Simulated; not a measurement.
# Hf2Zn4, ωPBEh: a self-consistent calculation at fixed positions

Program: an electronic-structure code (development build), plane waves with its own PAW datasets. The cell is a known structure type with other elements put in, then strained and with its atoms displaced. It was generated, and needn't be a real material.

## Input

Lengths are in Å, energies in eV and positions fractional. Keys for the starting density, mixing and convergence are left out.

```yaml
crystal:
  lattice:
    - [0.026301, 3.660879, 3.708975]
    - [3.785541, -0.095073, 3.830348]
    - [3.704691, 3.701403, -0.014223]
  atoms:
    - { symbol: Hf, position: [0.988076, 0.038439, 0.975454] }
    - { symbol: Hf, position: [0.261427, 0.236659, 0.267108] }
    - { symbol: Zn, position: [0.594162, 0.659695, 0.624135] }
    - { symbol: Zn, position: [0.150411, 0.611619, 0.619046] }
    - { symbol: Zn, position: [0.611895, 0.623313, 0.15813] }
    - { symbol: Zn, position: [0.591561, 0.156729, 0.653377] }
kpoints:
  mp_grid: { grid: [3, 2, 3], shift: [0, 0, 0] }
magnetization:
  spin_polarized: false
scf:
  occupations: { method: fermi_dirac }
hamiltonian:
  pseudopotentials: { kind: paw }
  xc: wpbeh
basis:
  ecutwfc: 420
```

## Result

The hybrid ran on the mesh above. Its free energy and density were then corrected to a 4×4×4 mesh, by adding the change that a PBE run showed between the two meshes.

- Free energy: -44701.6500 eV per cell, -7450.2750 eV per atom (its zero depends on the PAW datasets)
- Valence electrons: 100
- k-points at the start of the run: 10
- Spin: not polarised

Electrons near each atom are the smooth valence density's integral over a sphere (radii in Å: Hf 1.40, Zn 1.40). The spheres may overlap, only waves up to 11 Å⁻¹ are summed, and the values aren't ionic charges.

| Atom | Electrons |
|---|---|
| Hf 1 | 23.81 |
| Hf 2 | 23.83 |
| Zn 3 | 11.45 |
| Zn 4 | 11.47 |
| Zn 5 | 11.42 |
| Zn 6 | 11.47 |

Long-wave Fourier components of the smooth valence density, as its integral over the cell times exp(-iG·r), in electrons:

| h k l | d, Å | Re | Im |
|---|---|---|---|
| 0 1 0 | 4.439 | 7.63 | -12.5 |
| 0 0 1 | 4.314 | 3.81 | -3.97 |
| 1 1 1 | 4.292 | 6.84 | 8.75 |
| 1 0 0 | 4.253 | 0.95 | -9.93 |
| 1 1 0 | 3.774 | 0.97 | -3.52 |
| 0 1 1 | 3.731 | 4.42 | -1.81 |
| 1 0 1 | 3.727 | 4.30 | 8.02 |
| 0 1 -1 | 2.700 | 30.4 | -6.13 |
| 1 2 1 | 2.691 | 32.1 | 0.09 |
| 1 -1 0 | 2.655 | 30.8 | 4.94 |
| 1 1 2 | 2.618 | 30.6 | -0.99 |
| 1 0 -1 | 2.616 | 30.9 | 3.02 |
| 2 1 1 | 2.605 | 31.1 | -1.40 |
| 1 2 0 | 2.315 | 23.1 | 16.6 |

This state isn't known to be the ground state.
